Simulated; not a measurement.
# O6Rb2Y3HoB2, PBE: a self-consistent calculation at fixed positions

Program: an electronic-structure code (development build), plane waves with its own PAW datasets. The cell is a crystal's, with a point defect. It was generated, and needn't be a real material.

## Input

Lengths are in Å, energies in eV and positions fractional. Keys for the starting density, mixing and convergence are left out.

```yaml
crystal:
  lattice:
    - [6.403376, 0.003, -0.008052]
    - [0.002778, 5.924569, 0.002193]
    - [-0.007286, 0.002142, 5.780755]
  atoms:
    - { symbol: O, position: [0.254339, 0.961335, 0.6485] }
    - { symbol: O, position: [0.256199, 0.549529, 0.661794] }
    - { symbol: O, position: [0.748597, 0.04134, 0.34619] }
    - { symbol: O, position: [0.746639, 0.460623, 0.352472] }
    - { symbol: Rb, position: [0.753609, 0.746424, 0.880318] }
    - { symbol: Rb, position: [0.256288, 0.255122, 0.099684] }
    - { symbol: O, position: [0.244625, 0.760716, 0.035927] }
    - { symbol: O, position: [0.753678, 0.258206, 0.971295] }
    - { symbol: "Y", position: [0.484369, 0.748817, 0.367462] }
    - { symbol: "Y", position: [0.019549, 0.761741, 0.359812] }
    - { symbol: Ho, position: [0.982934, 0.243284, 0.623203] }
    - { symbol: "Y", position: [0.525125, 0.248424, 0.62574] }
    - { symbol: B, position: [0.25118, 0.745515, 0.788376] }
    - { symbol: B, position: [0.759868, 0.254922, 0.215237] }
kpoints:
  mp_grid: { grid: [3, 3, 3], shift: [0.5, 0.5, 0.0] }
magnetization:
  spin_polarized: false
scf:
  occupations: { method: fermi_dirac }
  lower_state_search: "off"
hamiltonian:
  pseudopotentials: { kind: paw }
  xc: pbe
basis:
  ecutwfc: 420
```

## Result

- Free energy: -33120.1162 eV per cell, -2365.7226 eV per atom (its zero depends on the PAW datasets)
- Energy extrapolated to zero smearing: -33119.7486 eV per cell
- Valence electrons: 114
- k-points at the start of the run: 14
- Spin: not polarised

Electrons near each atom are the smooth valence density's integral over a sphere (radii in Å: O 0.95, Rb 1.40, Y 1.40, Ho 1.40, B 1.15). The spheres may overlap, only waves up to 11 Å⁻¹ are summed, and the values aren't ionic charges.

| Atom | Electrons |
|---|---|
| O 1 | 5.76 |
| O 2 | 5.84 |
| O 3 | 5.79 |
| O 4 | 5.80 |
| Rb 5 | 7.57 |
| Rb 6 | 7.57 |
| O 7 | 5.79 |
| O 8 | 5.80 |
| Y 9 | 9.11 |
| Y 10 | 9.10 |
| Ho 11 | 19.20 |
| Y 12 | 9.09 |
| B 13 | 4.69 |
| B 14 | 4.59 |

Long-wave Fourier components of the smooth valence density, as its integral over the cell times exp(-iG·r), in electrons:

| h k l | d, Å | Re | Im |
|---|---|---|---|
| 1 0 0 | 6.403 | 9.44 | 1.44 |
| 0 1 0 | 5.925 | 1.11 | -9.38 |
| 0 0 1 | 5.781 | -20.7 | 6.37 |
| 1 1 0 | 4.351 | 13.8 | -9.71 |
| 1 -1 0 | 4.347 | -11.1 | 8.42 |
| 1 0 -1 | 4.296 | -13.6 | -7.77 |
| 1 0 1 | 4.285 | 1.89 | 4.30 |
| 0 1 1 | 4.139 | 12.7 | 6.63 |
| 0 1 -1 | 4.136 | -15.3 | 6.94 |
| 1 1 -1 | 3.478 | -9.92 | 6.54 |
| 1 -1 -1 | 3.478 | 8.52 | -6.62 |
| 1 1 1 | 3.474 | 2.57 | 7.20 |
| 1 -1 1 | 3.470 | -4.31 | -7.24 |
| 2 0 0 | 3.202 | -9.02 | 1.97 |

This state isn't known to be the ground state.
